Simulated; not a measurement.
# ReF6Ba2, a composed functional: a self-consistent calculation at fixed positions

Program: an electronic-structure code (development build), plane waves with its own PAW datasets. The cell is a known structure type with other elements put in, at an estimated volume. It was generated, and needn't be a real material.

## Input

Lengths are in Å, energies in eV and positions fractional. Keys for the starting density, mixing and convergence are left out.

```yaml
crystal:
  lattice:
    - [5.94173155, 0.0, 0.0]
    - [-2.97086577, 5.14569319, 0.0]
    - [0.0, 0.0, 4.6743268]
  atoms:
    - { symbol: Re, position: [0.0, 0.0, 0.0] }
    - { symbol: F, position: [0.3027, 0.15135, 0.2165] }
    - { symbol: F, position: [0.84865, 0.15135, 0.2165] }
    - { symbol: F, position: [0.84865, 0.6973, 0.2165] }
    - { symbol: F, position: [0.15135, 0.3027, 0.7835] }
    - { symbol: F, position: [0.15135, 0.84865, 0.7835] }
    - { symbol: F, position: [0.6973, 0.84865, 0.7835] }
    - { symbol: Ba, position: [0.3333, 0.6667, 0.30027] }
    - { symbol: Ba, position: [0.6667, 0.3333, 0.69973] }
kpoints:
  mp_grid: { grid: [4, 4, 4], shift: [0.0, 0.0, 0.0] }
magnetization:
  spin_polarized: false
scf:
  occupations: { method: fermi_dirac }
  lower_state_search: "off"
hamiltonian:
  pseudopotentials: { kind: paw }
  xc: { exchange: r2scan, correlation: pbesol }
basis:
  ecutwfc: 500
```

## Result

- Free energy: -27715.3321 eV per cell, -3079.4813 eV per atom (its zero depends on the PAW datasets)
- Energy extrapolated to zero smearing: -27715.2216 eV per cell
- Valence electrons: 77
- k-points at the start of the run: 24
- Spin: not polarised

Electrons near each atom are the smooth valence density's integral over a sphere (radii in Å: Re 1.40, F 0.96, Ba 1.40). The spheres may overlap, only waves up to 11 Å⁻¹ are summed, and the values aren't ionic charges.

| Atom | Electrons |
|---|---|
| Re 1 | 15.60 |
| F 2 | 6.86 |
| F 3 | 6.86 |
| F 4 | 6.86 |
| F 5 | 6.86 |
| F 6 | 6.86 |
| F 7 | 6.86 |
| Ba 8 | 7.33 |
| Ba 9 | 7.33 |

Long-wave Fourier components of the smooth valence density, as its integral over the cell times exp(-iG·r), in electrons:

| h k l | d, Å | Re | Im |
|---|---|---|---|
| 0 1 0 | 5.146 | 16.4 | 0.00 |
| 1 0 0 | 5.146 | 16.4 | 0.00 |
| 1 -1 0 | 5.146 | 16.4 | 0.00 |
| 0 0 1 | 4.674 | 15.7 | 0.00 |
| 0 1 1 | 3.460 | 12.0 | 0.00 |
| 0 1 -1 | 3.460 | 13.6 | 0.00 |
| 1 0 1 | 3.460 | 13.6 | 0.00 |
| 1 0 -1 | 3.460 | 12.0 | 0.00 |
| 1 -1 1 | 3.460 | 12.0 | 0.00 |
| 1 -1 -1 | 3.460 | 13.6 | 0.00 |
| 1 1 0 | 2.971 | 4.85 | 0.00 |
| 1 -2 0 | 2.971 | 4.85 | 0.00 |
| 2 -1 0 | 2.971 | 4.85 | 0.00 |
| 0 2 0 | 2.573 | -9.92 | 0.00 |

This state isn't known to be the ground state.
